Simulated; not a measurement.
# In10Ti4, PBE: a self-consistent calculation at fixed positions

Program: an electronic-structure code (development build), plane waves with its own PAW datasets. The cell is strained, with displaced atoms. It was generated, and needn't be a real material.

## Input

Lengths are in Å, energies in eV and positions fractional. Keys for the starting density, mixing and convergence are left out.

```yaml
crystal:
  lattice:
    - [9.792388, -0.024735, 0.121907]
    - [-0.024735, 9.793751, 0.096073]
    - [0.036531, 0.02879, 2.900368]
  atoms:
    - { symbol: In, position: [0.967614, 0.500753, 0.033946] }
    - { symbol: In, position: [0.487919, 0.001284, 0.051784] }
    - { symbol: Ti, position: [0.157868, 0.700948, 0.384695] }
    - { symbol: Ti, position: [0.329213, 0.171969, 0.540592] }
    - { symbol: Ti, position: [0.827542, 0.328924, 0.582114] }
    - { symbol: Ti, position: [0.680663, 0.813266, 0.471921] }
    - { symbol: In, position: [0.087329, 0.18443, 0.062911] }
    - { symbol: In, position: [0.785447, 0.049401, 0.985603] }
    - { symbol: In, position: [0.92764, 0.768235, 0.002941] }
    - { symbol: In, position: [0.207749, 0.93905, 0.954594] }
    - { symbol: In, position: [0.558522, 0.294111, 0.012422] }
    - { symbol: In, position: [0.291276, 0.455266, 0.913323] }
    - { symbol: In, position: [0.429737, 0.715358, 0.963788] }
    - { symbol: In, position: [0.693358, 0.571751, 0.054746] }
kpoints:
  mp_grid: { grid: [2, 2, 6], shift: [0.5, 0.0, 0.5] }
magnetization:
  spin_polarized: false
scf:
  occupations: { method: fermi_dirac }
  lower_state_search: "off"
hamiltonian:
  pseudopotentials: { kind: paw }
  xc: pbe
basis:
  ecutwfc: 420
```

## Result

- Free energy: -65975.9318 eV per cell, -4712.5666 eV per atom (its zero depends on the PAW datasets)
- Energy extrapolated to zero smearing: -65975.7940 eV per cell
- Valence electrons: 178
- k-points at the start of the run: 12
- Spin: not polarised

Electrons near each atom are the smooth valence density's integral over a sphere (radii in Å: In 1.40, Ti 1.40). The spheres may overlap, only waves up to 11 Å⁻¹ are summed, and the values aren't ionic charges.

| Atom | Electrons |
|---|---|
| In 1 | 11.85 |
| In 2 | 11.79 |
| Ti 3 | 10.99 |
| Ti 4 | 11.05 |
| Ti 5 | 10.93 |
| Ti 6 | 11.00 |
| In 7 | 11.64 |
| In 8 | 11.59 |
| In 9 | 11.81 |
| In 10 | 11.78 |
| In 11 | 11.63 |
| In 12 | 11.54 |
| In 13 | 11.66 |
| In 14 | 11.73 |

Long-wave Fourier components of the smooth valence density, as its integral over the cell times exp(-iG·r), in electrons:

| h k l | d, Å | Re | Im |
|---|---|---|---|
| 0 1 0 | 9.792 | 1.44 | 5.13 |
| 1 0 0 | 9.790 | -1.42 | 0.32 |
| 1 -1 0 | 6.942 | -6.81 | -8.78 |
| 1 1 0 | 6.905 | -11.5 | -3.65 |
| 0 2 0 | 4.896 | -9.17 | -4.45 |
| 2 0 0 | 4.895 | -11.1 | 3.09 |
| 1 -2 0 | 4.388 | 7.58 | 2.12 |
| 2 -1 0 | 4.388 | -8.93 | -4.05 |
| 1 2 0 | 4.370 | -8.71 | -1.17 |
| 2 1 0 | 4.369 | 3.54 | -4.89 |
| 2 -2 0 | 3.471 | -9.67 | 7.52 |
| 2 2 0 | 3.452 | -14.7 | 2.86 |
| 0 3 0 | 3.264 | 0.46 | -9.55 |
| 3 0 0 | 3.263 | -3.98 | -0.40 |

This state isn't known to be the ground state.
